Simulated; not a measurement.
# CaMg2Sb2, PBE0: a self-consistent calculation at fixed positions

Program: an electronic-structure code (development build), plane waves with its own PAW datasets. The cell matches entry 7221200 of the Crystallography Open Database, at 1.041 times its volume per atom.

## Input

Lengths are in Å, energies in eV and positions fractional. Keys for the starting density, mixing and convergence are left out.

```yaml
crystal:
  lattice:
    - [4.722328, 0.0, 0.0]
    - [-2.361164, 4.089658, 0.0]
    - [0.0, 0.0, 7.681384]
  atoms:
    - { symbol: Ca, position: [0.0, 0.0, 0.0] }
    - { symbol: Mg, position: [0.3333, 0.6667, 0.6315] }
    - { symbol: Mg, position: [0.6667, 0.3333, 0.3685] }
    - { symbol: Sb, position: [0.3333, 0.6667, 0.246] }
    - { symbol: Sb, position: [0.6667, 0.3333, 0.754] }
kpoints:
  mp_grid: { grid: [3, 3, 1], shift: [0, 0, 0] }
magnetization:
  spin_polarized: false
scf:
  occupations: { method: fermi_dirac }
hamiltonian:
  pseudopotentials: { kind: paw }
  xc: pbe0
basis:
  ecutwfc: 420
```

## Result

The hybrid ran on the mesh above. Its free energy and density were then corrected to a 5×5×3 mesh, by adding the change that a PBE run showed between the two meshes.

- Free energy: -18646.4453 eV per cell, -3729.2891 eV per atom (its zero depends on the PAW datasets)
- Valence electrons: 60
- k-points at the start of the run: 4
- Spin: not polarised

Electrons near each atom are the smooth valence density's integral over a sphere (radii in Å: Ca 1.40, Mg 1.40, Sb 1.40). The spheres may overlap, only waves up to 11 Å⁻¹ are summed, and the values aren't ionic charges.

| Atom | Electrons |
|---|---|
| Ca 1 | 8.30 |
| Mg 2 | 8.84 |
| Mg 3 | 8.84 |
| Sb 4 | 13.25 |
| Sb 5 | 13.25 |

Long-wave Fourier components of the smooth valence density, as its integral over the cell times exp(-iG·r), in electrons:

| h k l | d, Å | Re | Im |
|---|---|---|---|
| 0 0 1 | 7.681 | -3.03 | 0.00 |
| 0 1 0 | 4.090 | -12.2 | 0.00 |
| 1 0 0 | 4.090 | -12.2 | 0.00 |
| 1 -1 0 | 4.090 | -12.2 | 0.00 |
| 0 0 2 | 3.841 | -16.1 | 0.00 |
| 0 1 1 | 3.610 | 19.4 | 0.00 |
| 0 1 -1 | 3.610 | 3.09 | 0.00 |
| 1 0 1 | 3.610 | 3.09 | 0.00 |
| 1 0 -1 | 3.610 | 19.4 | 0.00 |
| 1 -1 1 | 3.610 | 19.4 | 0.00 |
| 1 -1 -1 | 3.610 | 3.10 | 0.00 |
| 0 1 2 | 2.800 | 26.7 | 0.00 |
| 0 1 -2 | 2.800 | 1.62 | 0.00 |
| 1 0 2 | 2.800 | 1.62 | 0.00 |

This state isn't known to be the ground state.
